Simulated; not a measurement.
# Sc2N2Ti2O2Br2, LDA: a self-consistent calculation at fixed positions

Program: an electronic-structure code (development build), plane waves with its own PAW datasets. The cell is a stack of two films. It was generated, and needn't be a real material.

## Input

Lengths are in Å, energies in eV and positions fractional. Keys for the starting density, mixing and convergence are left out.

```yaml
crystal:
  lattice:
    - [3.440131, 0.003374, -0.031408]
    - [0.003228, 3.337708, -0.023203]
    - [-0.128473, -0.09921, 14.215211]
  atoms:
    - { symbol: Sc, position: [0.577139, 0.914176, 0.070744] }
    - { symbol: Sc, position: [0.051507, 0.401115, 0.20542] }
    - { symbol: "N", position: [0.08161, 0.425662, 0.065427] }
    - { symbol: "N", position: [0.568591, 0.912167, 0.202201] }
    - { symbol: Ti, position: [0.016979, 0.142936, 0.914449], spin: 1.0 }
    - { symbol: Ti, position: [0.528798, 0.650224, 0.759796], spin: 1.0 }
    - { symbol: O, position: [0.031407, 0.64458, 0.797895] }
    - { symbol: O, position: [0.529853, 0.146462, 0.874997] }
    - { symbol: Br, position: [0.03118, 0.654717, 0.370607] }
    - { symbol: Br, position: [0.531808, 0.15074, 0.610571] }
kpoints:
  mp_grid: { grid: [5, 5, 2], shift: [0.5, 0.0, 0.5] }
magnetization:
  spin_polarized: true
scf:
  occupations: { method: cold, width: 0.0132 }
hamiltonian:
  pseudopotentials: { kind: paw }
  xc: lda
basis:
  ecutwfc: 420
```

## Result

- Free energy: -16335.5032 eV per cell, -1633.5503 eV per atom (its zero depends on the PAW datasets)
- Energy extrapolated to zero smearing: -16335.5032 eV per cell
- Valence electrons: 82
- k-points at the start of the run: 25
- Spin: collinear
- Total spin moment of the cell: about 0.5 μB

Electrons near each atom are the smooth valence density's integral over a sphere (radii in Å: Sc 1.40, N 1.02, Ti 1.40, O 0.95, Br 1.40). The spheres may overlap, only waves up to 11 Å⁻¹ are summed, and the values aren't ionic charges. The spin moments are the program's own, from other spheres that don't overlap.

| Atom | Electrons | Spin moment, μB |
|---|---|---|
| Sc 1 | 10.21 | 0.00 |
| Sc 2 | 9.92 | 0.00 |
| N 3 | 4.80 | 0.00 |
| N 4 | 4.82 | 0.00 |
| Ti 5 | 11.81 | 0.08 |
| Ti 6 | 11.73 | 0.16 |
| O 7 | 5.82 | -0.01 |
| O 8 | 5.83 | 0.00 |
| Br 9 | 6.00 | 0.04 |
| Br 10 | 6.00 | 0.00 |

Long-wave Fourier components of the smooth valence density, as its integral over the cell times exp(-iG·r), in electrons:

| h k l | d, Å | Re | Im |
|---|---|---|---|
| 0 0 1 | 14.212 | 25.3 | 5.29 |
| 0 0 2 | 7.106 | -12.2 | 0.95 |
| 0 0 3 | 4.737 | -10.2 | -2.37 |
| 0 0 4 | 3.553 | -4.28 | -2.20 |
| 1 0 0 | 3.440 | 0.36 | 1.38 |
| 1 0 -1 | 3.357 | 4.44 | 9.54 |
| 0 1 0 | 3.337 | 0.50 | 0.08 |
| 1 0 1 | 3.329 | 1.28 | -7.91 |
| 0 1 -1 | 3.259 | 7.83 | -5.91 |
| 0 1 1 | 3.239 | 5.07 | -4.14 |
| 1 0 -2 | 3.118 | 0.20 | -9.94 |
| 1 0 2 | 3.074 | 4.56 | 10.6 |
| 0 1 -2 | 3.037 | 10.8 | -9.73 |
| 0 1 2 | 3.005 | 13.9 | -8.96 |

This state isn't known to be the ground state.
